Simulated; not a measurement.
# NaF6P, a composed functional: a self-consistent calculation at fixed positions

Program: an electronic-structure code (development build), plane waves with its own PAW datasets. The cell is a known structure type with other elements put in, at an estimated volume, with no exact symmetry. It was generated, and needn't be a real material.

## Input

Lengths are in Å, energies in eV and positions fractional. Keys for the starting density, mixing and convergence are left out.

```yaml
crystal:
  lattice:
    - [0.03434213, 3.73540847, 3.7509935]
    - [3.68279305, -0.03947371, 3.82480935]
    - [3.71062202, 3.83705328, -0.06730268]
  atoms:
    - { symbol: Na, position: [0.52014, 0.486503, 0.489954] }
    - { symbol: F, position: [0.805074, 0.207596, 0.180058] }
    - { symbol: F, position: [0.222046, 0.775436, 0.204874] }
    - { symbol: F, position: [0.215275, 0.802945, 0.795945] }
    - { symbol: F, position: [0.792788, 0.186525, 0.817107] }
    - { symbol: F, position: [0.185875, 0.199167, 0.805889] }
    - { symbol: F, position: [0.801355, 0.802129, 0.198056] }
    - { symbol: P, position: [0.003157, 0.990987, 0.007021] }
kpoints:
  mp_grid: { grid: [4, 4, 4], shift: [0.0, 0.5, 0.0] }
magnetization:
  spin_polarized: false
scf:
  occupations: { method: fermi_dirac }
  lower_state_search: "off"
hamiltonian:
  pseudopotentials: { kind: paw }
  xc: { exchange: rpw86, correlation: lyp }
basis:
  ecutwfc: 420
```

## Result

- Free energy: -7164.4966 eV per cell, -895.5621 eV per atom (its zero depends on the PAW datasets)
- Energy extrapolated to zero smearing: -7164.4966 eV per cell
- Valence electrons: 56
- k-points at the start of the run: 32
- Spin: not polarised

Electrons near each atom are the smooth valence density's integral over a sphere (radii in Å: Na 1.40, F 0.96, P 1.39). The spheres may overlap, only waves up to 11 Å⁻¹ are summed, and the values aren't ionic charges.

| Atom | Electrons |
|---|---|
| Na 1 | 8.39 |
| F 2 | 7.03 |
| F 3 | 6.88 |
| F 4 | 6.99 |
| F 5 | 6.96 |
| F 6 | 6.98 |
| F 7 | 6.97 |
| P 8 | 15.29 |

Long-wave Fourier components of the smooth valence density, as its integral over the cell times exp(-iG·r), in electrons:

| h k l | d, Å | Re | Im |
|---|---|---|---|
| 0 0 1 | 4.424 | 8.09 | -0.56 |
| 0 1 0 | 4.380 | 6.23 | -0.24 |
| 1 1 1 | 4.324 | 7.62 | -0.16 |
| 1 0 0 | 4.271 | 5.73 | 0.70 |
| 1 1 0 | 3.820 | 24.1 | -0.85 |
| 1 0 1 | 3.804 | 23.3 | 1.06 |
| 0 1 1 | 3.679 | 23.6 | 1.08 |
| 0 1 -1 | 2.747 | 1.38 | -2.54 |
| 1 1 2 | 2.667 | 1.92 | 0.74 |
| 1 2 1 | 2.653 | 1.52 | 2.24 |
| 1 0 -1 | 2.647 | 1.48 | -0.22 |
| 2 1 1 | 2.647 | 0.85 | -1.66 |
| 1 -1 0 | 2.623 | 0.02 | 0.80 |
| 1 0 2 | 2.321 | -5.59 | 1.67 |

This state isn't known to be the ground state.
